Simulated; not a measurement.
# CrCo, PBE: a self-consistent calculation at fixed positions

Program: an electronic-structure code (development build), plane waves with its own PAW datasets. The cell is a known structure type with other elements put in, at an estimated volume. It was generated, and needn't be a real material.

## Input

Lengths are in Å, energies in eV and positions fractional. Keys for the starting density, mixing and convergence are left out.

```yaml
crystal:
  lattice:
    - [2.59418143, 0.0, 0.0]
    - [-1.29709072, 2.24662702, 0.0]
    - [0.0, 0.0, 4.20257392]
  atoms:
    - { symbol: Cr, position: [0.333333333, 0.666666667, 0.25], spin: 1.77, spin_axis: [0.0, 0.0, 1.0] }
    - { symbol: Co, position: [0.666666667, 0.333333333, 0.75], spin: 1.77, spin_axis: [0.54074, 0.0, 0.84119] }
kpoints:
  mp_grid: { grid: [8, 8, 4], shift: [0.0, 0.0, 0.0] }
magnetization:
  noncollinear: true
  spin_orbit: false
scf:
  occupations: { method: fermi_dirac }
hamiltonian:
  pseudopotentials: { kind: paw }
  xc: pbe
basis:
  ecutwfc: 420
```

## Result

The moments were held by a constraint that the input above leaves out: spin_locking {"lock_directions": true}.

- Free energy: -8503.5196 eV per cell, -4251.7598 eV per atom (its zero depends on the PAW datasets)
- Energy extrapolated to zero smearing: -8503.4758 eV per cell
- Valence electrons: 31
- k-points at the start of the run: 30
- Spin: spinor wavefunctions
- Total spin moment of the cell: about (0.2, 0.0, 0.4) μB

Electrons near each atom are the smooth valence density's integral over a sphere (radii in Å: Cr 1.40, Co 1.39). The spheres may overlap, only waves up to 11 Å⁻¹ are summed, and the values aren't ionic charges. The spin moments are the program's own, under a smooth weight round each atom that overlaps its neighbours', so an atom can show some of a neighbour's spin and they needn't add up to the total.

| Atom | Electrons | Spin moment (x, y, z), μB |
|---|---|---|
| Cr 1 | 13.66 | 0.00, 0.00, 0.00 |
| Co 2 | 16.84 | 0.25, 0.00, 0.39 |

Long-wave Fourier components of the smooth valence density, as its integral over the cell times exp(-iG·r), in electrons:

| h k l | d, Å | Re | Im |
|---|---|---|---|
| 0 0 1 | 4.203 | 0.00 | 3.20 |
| 0 1 0 | 2.247 | -8.90 | -2.70 |
| 1 0 0 | 2.247 | -8.90 | 2.70 |
| 1 -1 0 | 2.247 | -8.90 | -2.70 |
| 0 0 2 | 2.101 | -16.8 | 0.00 |
| 0 1 1 | 1.981 | 13.8 | -1.49 |
| 0 1 -1 | 1.981 | -13.8 | 1.49 |
| 1 0 1 | 1.981 | -13.8 | -1.49 |
| 1 0 -1 | 1.981 | 13.8 | 1.49 |
| 1 -1 1 | 1.981 | 13.8 | -1.49 |
| 1 -1 -1 | 1.981 | -13.8 | 1.49 |
| 0 1 2 | 1.535 | 5.96 | 2.26 |
| 0 1 -2 | 1.535 | 5.96 | 2.26 |
| 1 0 2 | 1.535 | 5.96 | -2.26 |
